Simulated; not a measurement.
# CeZnP, PBE +U: a self-consistent calculation at fixed positions

Program: an electronic-structure code (development build), plane waves with its own PAW datasets. The cell is a known structure type with other elements put in, then strained and with its atoms displaced. It was generated, and needn't be a real material.

## Input

Lengths are in Å, energies in eV and positions fractional. Keys for the starting density, mixing and convergence are left out.

```yaml
crystal:
  lattice:
    - [-0.003382, 3.362444, 3.324945]
    - [3.327996, 0.038351, 3.283211]
    - [3.420237, 3.41295, -0.053889]
  atoms:
    - { symbol: Ce, position: [0.740346, 0.760494, 0.755852], spin: 1.0 }
    - { symbol: Zn, position: [0.245378, 0.257919, 0.23496] }
    - { symbol: P, position: [0.978863, 0.990184, 0.003798] }
kpoints:
  mp_grid: { grid: [5, 5, 5], shift: [0.0, 0.0, 0.5] }
magnetization:
  spin_polarized: true
scf:
  occupations: { method: gaussian, width: 0.1999 }
hamiltonian:
  pseudopotentials: { kind: paw }
  xc: pbe
  hubbard:
    projectors: all-electron-ortho-atomic
    sites: [{ species: Ce, l: f, u_eff: 5.62 }]
basis:
  ecutwfc: 420
```

## Result

- Free energy: -10650.9247 eV per cell, -3550.3082 eV per atom (its zero depends on the PAW datasets)
- Energy extrapolated to zero smearing: -10650.8974 eV per cell
- Valence electrons: 29
- k-points at the start of the run: 63
- Spin: collinear
- Total spin moment of the cell: about 1.1 μB

Electrons near each atom are the smooth valence density's integral over a sphere (radii in Å: Ce 1.40, Zn 1.40, P 1.39). The spheres may overlap, only waves up to 11 Å⁻¹ are summed, and the values aren't ionic charges. The spin moments are the program's own, from other spheres that don't overlap.

| Atom | Electrons | Spin moment, μB |
|---|---|---|
| Ce 1 | 9.32 | 0.98 |
| Zn 2 | 11.06 | 0.01 |
| P 3 | 4.46 | 0.00 |

Eigenvalues of the Hubbard occupation matrices (spin up; spin down):

- Ce 1 4f: 0.00 0.01 0.01 0.01 0.01 0.01 0.99; 0.00 0.00 0.00 0.01 0.01 0.01 0.01

Long-wave Fourier components of the smooth valence density, as its integral over the cell times exp(-iG·r), in electrons:

| h k l | d, Å | Re | Im |
|---|---|---|---|
| 0 0 1 | 3.953 | 3.98 | -2.97 |
| 1 0 0 | 3.876 | 2.63 | -2.66 |
| 1 1 1 | 3.869 | 1.73 | 3.51 |
| 0 1 0 | 3.812 | 2.67 | -2.91 |
| 0 1 1 | 3.374 | -12.1 | 0.26 |
| 1 0 1 | 3.368 | -12.0 | -0.95 |
| 1 1 0 | 3.330 | -12.0 | 0.64 |
| 1 1 2 | 2.415 | 11.0 | 1.15 |
| 1 0 -1 | 2.405 | 11.1 | -0.05 |
| 0 1 -1 | 2.372 | 10.8 | -1.06 |
| 2 1 1 | 2.364 | 10.7 | 1.05 |
| 1 -1 0 | 2.353 | 10.8 | 0.98 |
| 1 2 1 | 2.337 | 10.6 | 0.07 |
| 0 1 2 | 2.063 | -0.83 | 4.74 |

This state isn't known to be the ground state. An open f shell has many self-consistent states, and a run often ends in a higher one.
